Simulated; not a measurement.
# Hg8O4Cl4, PBE: a self-consistent calculation at fixed positions

Program: an electronic-structure code (development build), plane waves with its own PAW datasets. The cell is strained, with displaced atoms. It was generated, and needn't be a real material.

## Input

Lengths are in Å, energies in eV and positions fractional. Keys for the starting density, mixing and convergence are left out.

```yaml
crystal:
  lattice:
    - [0.135709, 5.903439, -0.078478]
    - [2.004618, -2.97755, 5.685429]
    - [7.525294, 0.249681, -5.623689]
  atoms:
    - { symbol: Hg, position: [0.485638, 0.493644, 0.493829] }
    - { symbol: Hg, position: [0.003199, 0.489605, 0.993638] }
    - { symbol: Hg, position: [0.581251, 0.993997, 0.753134] }
    - { symbol: Hg, position: [0.400488, 0.982344, 0.228985] }
    - { symbol: O, position: [0.744597, 0.164562, 0.966323] }
    - { symbol: O, position: [0.566489, 0.828037, 0.525944] }
    - { symbol: O, position: [0.269029, 0.835141, 0.033372] }
    - { symbol: O, position: [0.43143, 0.161462, 0.464006] }
    - { symbol: Cl, position: [0.477597, 0.384802, 0.148553] }
    - { symbol: Cl, position: [0.101228, 0.62515, 0.357884] }
    - { symbol: Cl, position: [0.524845, 0.624388, 0.865567] }
    - { symbol: Cl, position: [0.915628, 0.390224, 0.649098] }
    - { symbol: Hg, position: [0.240783, 0.095021, 0.894965] }
    - { symbol: Hg, position: [0.176202, 0.917326, 0.613002] }
    - { symbol: Hg, position: [0.744031, 0.895425, 0.100404] }
    - { symbol: Hg, position: [0.844154, 0.092475, 0.385786] }
kpoints:
  mp_grid: { grid: [4, 3, 2], shift: [0.5, 0.5, 0.5] }
magnetization:
  spin_polarized: false
scf:
  occupations: { method: fermi_dirac }
  lower_state_search: "off"
hamiltonian:
  pseudopotentials: { kind: paw }
  xc: pbe
basis:
  ecutwfc: 420
```

## Result

- Free energy: -117087.1599 eV per cell, -7317.9475 eV per atom (its zero depends on the PAW datasets)
- Energy extrapolated to zero smearing: -117087.1596 eV per cell
- Valence electrons: 212
- k-points at the start of the run: 12
- Spin: not polarised

Electrons near each atom are the smooth valence density's integral over a sphere (radii in Å: Hg 1.40, O 0.95, Cl 1.28). The spheres may overlap, only waves up to 11 Å⁻¹ are summed, and the values aren't ionic charges.

| Atom | Electrons |
|---|---|
| Hg 1 | 18.68 |
| Hg 2 | 18.69 |
| Hg 3 | 18.84 |
| Hg 4 | 19.06 |
| O 5 | 5.63 |
| O 6 | 5.59 |
| O 7 | 5.71 |
| O 8 | 5.56 |
| Cl 9 | 6.18 |
| Cl 10 | 6.19 |
| Cl 11 | 6.24 |
| Cl 12 | 6.17 |
| Hg 13 | 18.60 |
| Hg 14 | 18.62 |
| Hg 15 | 18.68 |
| Hg 16 | 18.52 |

Long-wave Fourier components of the smooth valence density, as its integral over the cell times exp(-iG·r), in electrons:

| h k l | d, Å | Re | Im |
|---|---|---|---|
| 0 0 1 | 8.993 | 4.64 | -0.05 |
| 0 1 0 | 5.763 | 51.5 | 1.50 |
| 0 1 -1 | 5.640 | 0.93 | 0.15 |
| 1 0 0 | 5.264 | -23.6 | -4.96 |
| 1 -1 0 | 5.236 | -22.5 | 3.83 |
| 1 -1 1 | 4.918 | -3.19 | -0.83 |
| 1 0 -1 | 4.718 | 3.34 | 0.82 |
| 0 0 2 | 4.497 | 28.1 | 0.21 |
| 1 0 1 | 4.386 | 26.0 | 2.60 |
| 0 1 1 | 4.323 | 4.13 | 1.87 |
| 1 -1 -1 | 4.213 | -25.7 | 2.45 |
| 0 1 -2 | 4.170 | -64.8 | 2.78 |
| 1 -1 2 | 3.755 | 10.5 | 6.87 |
| 1 0 -2 | 3.570 | 14.6 | -4.69 |

This state isn't known to be the ground state.
